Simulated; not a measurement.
# LuNi5, PBE with spin-orbit coupling: a self-consistent calculation at fixed positions

Program: an electronic-structure code (development build), plane waves with its own PAW datasets. The cell matches entry 1522222 of the Crystallography Open Database, at 1.043 times its volume per atom.

## Input

Lengths are in Å, energies in eV and positions fractional. Keys for the starting density, mixing and convergence are left out.

```yaml
crystal:
  lattice:
    - [4.901748, 0.0, 0.0]
    - [-2.450874, 4.245042, 0.0]
    - [0.0, 0.0, 4.024625]
  atoms:
    - { symbol: Lu, position: [0.0, 0.0, 0.0] }
    - { symbol: Ni, position: [0.5, 0.0, 0.5] }
    - { symbol: Ni, position: [0.5, 0.5, 0.5] }
    - { symbol: Ni, position: [0.0, 0.5, 0.5] }
    - { symbol: Ni, position: [0.3333, 0.6667, 0.0] }
    - { symbol: Ni, position: [0.6666, 0.3333, 0.0] }
kpoints:
  mp_grid: { grid: [4, 4, 5], shift: [0.0, 0.0, 0.0] }
magnetization:
  noncollinear: true
  spin_orbit: true
scf:
  occupations: { method: cold, width: 0.1863 }
hamiltonian:
  pseudopotentials: { kind: paw_fr }
  xc: pbe
basis:
  ecutwfc: 420
```

## Result

- Free energy: -43951.5451 eV per cell, -7325.2575 eV per atom (its zero depends on the PAW datasets)
- Energy extrapolated to zero smearing: -43951.5621 eV per cell
- Valence electrons: 115
- k-points at the start of the run: 21
- Spin: spinor wavefunctions, with every site's spin moment under 0.01 μB

Electrons near each atom are the smooth valence density's integral over a sphere (radii in Å: Lu 1.40, Ni 1.38). The spheres may overlap, only waves up to 11 Å⁻¹ are summed, and the values aren't ionic charges.

| Atom | Electrons |
|---|---|
| Lu 1 | 22.86 |
| Ni 2 | 17.85 |
| Ni 3 | 17.86 |
| Ni 4 | 17.86 |
| Ni 5 | 17.86 |
| Ni 6 | 17.86 |

Long-wave Fourier components of the smooth valence density, as its integral over the cell times exp(-iG·r), in electrons:

| h k l | d, Å | Re | Im |
|---|---|---|---|
| 0 1 0 | 4.245 | -10.8 | 0.00 |
| 1 0 0 | 4.245 | -10.8 | 0.00 |
| 1 -1 0 | 4.245 | -10.8 | 0.00 |
| 0 0 1 | 4.025 | 4.60 | 0.00 |
| 0 1 1 | 2.921 | 16.9 | 0.00 |
| 0 1 -1 | 2.921 | 16.9 | 0.00 |
| 1 0 1 | 2.921 | 16.9 | 0.00 |
| 1 0 -1 | 2.921 | 16.9 | 0.00 |
| 1 -1 1 | 2.921 | 16.9 | 0.00 |
| 1 -1 -1 | 2.921 | 16.9 | 0.00 |
| 1 1 0 | 2.451 | 27.0 | 0.01 |
| 1 -2 0 | 2.451 | 27.0 | 0.01 |
| 2 -1 0 | 2.451 | 27.0 | 0.02 |
| 0 2 0 | 2.123 | 35.1 | 0.00 |

A later search on this cell and these settings reached a state 4.6 meV per atom lower, so the state above isn't the ground state.
